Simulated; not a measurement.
# SrFeF2, r2SCAN +U with spin-orbit coupling: a self-consistent calculation at fixed positions

Program: an electronic-structure code (development build), plane waves with its own PAW datasets. The cell is a known structure type with other elements put in, then strained and with its atoms displaced. It was generated, and needn't be a real material.

## Input

Lengths are in Å, energies in eV and positions fractional. Keys for the starting density, mixing and convergence are left out.

```yaml
crystal:
  lattice:
    - [4.100083, -0.048504, -0.034062]
    - [-0.048504, 4.082583, 0.01174]
    - [-0.029656, 0.010221, 3.459597]
  atoms:
    - { symbol: Sr, position: [0.508835, 0.505746, 0.510789] }
    - { symbol: Fe, position: [0.015647, 0.014908, 0.987546], spin: 4, spin_axis: [-0.33071, 0.89948, 0.28561] }
    - { symbol: F, position: [0.50201, 0.996028, 0.976766] }
    - { symbol: F, position: [0.007664, 0.507235, 0.992854] }
kpoints:
  mp_grid: { grid: [5, 5, 5], shift: [0.5, 0.5, 0.0] }
magnetization:
  noncollinear: true
  spin_orbit: true
scf:
  occupations: { method: fermi_dirac }
hamiltonian:
  pseudopotentials: { kind: paw_fr }
  xc: r2scan
  hubbard:
    projectors: all-electron-ortho-atomic
    sites: [{ species: Fe, l: d, u: 5.49, j: 0.86 }]
basis:
  ecutwfc: 500
```

## Result

- Free energy: -9655.9834 eV per cell, -2413.9959 eV per atom (its zero depends on the PAW datasets)
- Energy extrapolated to zero smearing: -9655.9735 eV per cell
- Valence electrons: 40
- k-points at the start of the run: 125
- Spin: spinor wavefunctions
- Total spin moment of the cell: about (0.7, -2.0, -0.6) μB

Electrons near each atom are the smooth valence density's integral over a sphere (radii in Å: Sr 1.40, Fe 1.40, F 0.96). The spheres may overlap, only waves up to 11 Å⁻¹ are summed, and the values aren't ionic charges. The spin moments are the program's own, under a smooth weight round each atom that overlaps its neighbours', so an atom can show some of a neighbour's spin and they needn't add up to the total.

| Atom | Electrons | Spin moment (x, y, z), μB |
|---|---|---|
| Sr 1 | 8.03 | -0.02, 0.06, 0.02 |
| Fe 2 | 15.72 | 0.83, -2.25, -0.71 |
| F 3 | 6.78 | 0.04, -0.12, -0.04 |
| F 4 | 6.78 | 0.05, -0.12, -0.04 |

Eigenvalues of the Hubbard occupation matrices (spin and orbital together):

- Fe 2 3d: 0.01 0.04 0.08 0.93 0.96 0.96 0.98 0.99 0.99 0.99

Long-wave Fourier components of the smooth valence density, as its integral over the cell times exp(-iG·r), in electrons:

| h k l | d, Å | Re | Im |
|---|---|---|---|
| 1 0 0 | 4.099 | 7.11 | -1.18 |
| 0 1 0 | 4.082 | 7.13 | -0.59 |
| 0 0 1 | 3.459 | 18.3 | 2.44 |
| 1 -1 0 | 2.927 | 5.15 | 0.09 |
| 1 1 0 | 2.859 | 4.73 | -2.12 |
| 1 0 -1 | 2.666 | 14.6 | -1.50 |
| 0 1 1 | 2.646 | 14.5 | 0.30 |
| 0 1 -1 | 2.632 | 14.3 | -1.83 |
| 1 0 1 | 2.622 | 14.4 | -1.39 |
| 1 -1 -1 | 2.252 | -2.53 | 0.11 |
| 1 -1 1 | 2.217 | -2.47 | 0.27 |
| 1 1 -1 | 2.212 | -2.69 | -1.24 |
| 1 1 1 | 2.195 | -2.34 | -1.09 |
| 2 0 0 | 2.049 | 19.3 | -2.49 |

This state isn't known to be the ground state.
